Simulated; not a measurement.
# As2, PBE: a self-consistent calculation at fixed positions

Program: an electronic-structure code (development build), plane waves with its own PAW datasets. The system is an isolated atom, molecule or cluster in a periodic box.

## Input

Lengths are in Å, energies in eV and positions fractional. Keys for the starting density, mixing and convergence are left out.

```yaml
crystal:
  lattice:
    - [7.083076, 0.0, 0.0]
    - [0.0, 7.370702, 0.0]
    - [0.0, 0.0, 11.250815]
  atoms:
    - { symbol: As, position: [0.666293, 0.518185, 0.868239] }
    - { symbol: As, position: [0.71757, 0.311791, 0.714751] }
kpoints:
  mp_grid: { grid: [1, 1, 1], shift: [0.0, 0.0, 0.0] }
magnetization:
  spin_polarized: false
scf:
  occupations: { method: fermi_dirac }
  lower_state_search: "off"
hamiltonian:
  pseudopotentials: { kind: paw }
  xc: pbe
basis:
  ecutwfc: 420
```

## Result

- Free energy: -9710.0298 eV per cell, -4855.0149 eV per atom (its zero depends on the PAW datasets)
- Energy extrapolated to zero smearing: -9710.0298 eV per cell
- Valence electrons: 30
- k-points at the start of the run: 1
- Spin: not polarised

Electrons near each atom are the smooth valence density's integral over a sphere (radii in Å: As 1.40). The spheres may overlap, only waves up to 11 Å⁻¹ are summed, and the values aren't ionic charges.

| Atom | Electrons |
|---|---|
| As 1 | 13.72 |
| As 2 | 13.72 |

Long-wave Fourier components of the smooth valence density, as its integral over the cell times exp(-iG·r), in electrons:

| h k l | d, Å | Re | Im |
|---|---|---|---|
| 0 0 1 | 11.251 | 6.61 | 24.8 |
| 0 1 0 | 7.371 | -19.0 | -11.2 |
| 1 0 0 | 7.083 | -9.67 | 25.3 |
| 0 1 1 | 6.165 | 3.12 | -11.1 |
| 0 1 -1 | 6.165 | -18.8 | 18.5 |
| 1 0 1 | 5.994 | -25.1 | -2.62 |
| 1 0 -1 | 5.994 | 17.3 | 12.5 |
| 0 0 2 | 5.625 | -13.0 | 7.47 |
| 1 1 0 | 5.107 | 17.6 | -14.0 |
| 1 -1 0 | 5.107 | -2.97 | -17.4 |
| 1 1 1 | 4.650 | 11.3 | 8.37 |
| 1 1 -1 | 4.650 | -9.88 | -22.7 |
| 1 -1 1 | 4.650 | 21.3 | -9.77 |
| 1 -1 -1 | 4.650 | -6.94 | -0.64 |

This state isn't known to be the ground state.
